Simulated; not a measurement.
# C8Ga4, r2SCAN: a self-consistent calculation at fixed positions

Program: an electronic-structure code (development build), plane waves with its own PAW datasets. The cell is a known structure type with other elements put in, then strained and with its atoms displaced. It was generated, and needn't be a real material.

## Input

Lengths are in Å, energies in eV and positions fractional. Keys for the starting density, mixing and convergence are left out.

```yaml
crystal:
  lattice:
    - [5.64232, 0.037696, 0.031076]
    - [0.024321, 3.596941, 0.017152]
    - [0.037186, 0.03181, 6.95447]
  atoms:
    - { symbol: C, position: [0.044922, 0.325663, 0.690374] }
    - { symbol: C, position: [0.507642, 0.679263, 0.163182] }
    - { symbol: C, position: [0.542368, 0.296059, 0.777448] }
    - { symbol: C, position: [0.9499, 0.814199, 0.292814] }
    - { symbol: Ga, position: [0.260198, 0.215269, 0.433866] }
    - { symbol: Ga, position: [0.235311, 0.73427, 0.909125] }
    - { symbol: Ga, position: [0.723632, 0.288526, 0.042984] }
    - { symbol: Ga, position: [0.711688, 0.813976, 0.57346] }
    - { symbol: C, position: [0.192317, 0.257804, 0.070835] }
    - { symbol: C, position: [0.361195, 0.746287, 0.598356] }
    - { symbol: C, position: [0.687524, 0.232436, 0.433973] }
    - { symbol: C, position: [0.848958, 0.790599, 0.929542] }
kpoints:
  mp_grid: { grid: [3, 5, 3], shift: [0.5, 0.0, 0.5] }
magnetization:
  spin_polarized: false
scf:
  occupations: { method: fermi_dirac }
  lower_state_search: "off"
hamiltonian:
  pseudopotentials: { kind: paw }
  xc: r2scan
basis:
  ecutwfc: 500
```

## Result

- Free energy: -17140.1386 eV per cell, -1428.3449 eV per atom (its zero depends on the PAW datasets)
- Energy extrapolated to zero smearing: -17140.0432 eV per cell
- Valence electrons: 84
- k-points at the start of the run: 23
- Spin: not polarised

Electrons near each atom are the smooth valence density's integral over a sphere (radii in Å: C 1.06, Ga 1.40). The spheres may overlap, only waves up to 11 Å⁻¹ are summed, and the values aren't ionic charges.

| Atom | Electrons |
|---|---|
| C 1 | 3.18 |
| C 2 | 3.26 |
| C 3 | 3.25 |
| C 4 | 3.10 |
| Ga 5 | 11.99 |
| Ga 6 | 12.26 |
| Ga 7 | 12.41 |
| Ga 8 | 12.64 |
| C 9 | 3.30 |
| C 10 | 3.51 |
| C 11 | 3.51 |
| C 12 | 3.43 |

Long-wave Fourier components of the smooth valence density, as its integral over the cell times exp(-iG·r), in electrons:

| h k l | d, Å | Re | Im |
|---|---|---|---|
| 0 0 1 | 6.954 | 0.43 | 4.71 |
| 1 0 0 | 5.642 | -4.79 | 0.87 |
| 1 0 1 | 4.404 | 4.31 | 0.40 |
| 1 0 -1 | 4.358 | 2.56 | 1.46 |
| 0 1 0 | 3.597 | 1.37 | -0.39 |
| 0 0 2 | 3.477 | 23.1 | 0.90 |
| 0 1 1 | 3.207 | -19.5 | 0.25 |
| 0 1 -1 | 3.183 | 2.83 | 1.38 |
| 1 1 0 | 3.051 | 0.96 | 2.17 |
| 1 -1 0 | 3.014 | 0.89 | 0.55 |
| 1 0 2 | 2.974 | 16.5 | 7.94 |
| 1 0 -2 | 2.946 | -21.7 | -1.74 |
| 2 0 0 | 2.821 | -30.1 | -7.44 |
| 1 1 1 | 2.808 | 24.1 | 2.46 |

This state isn't known to be the ground state.
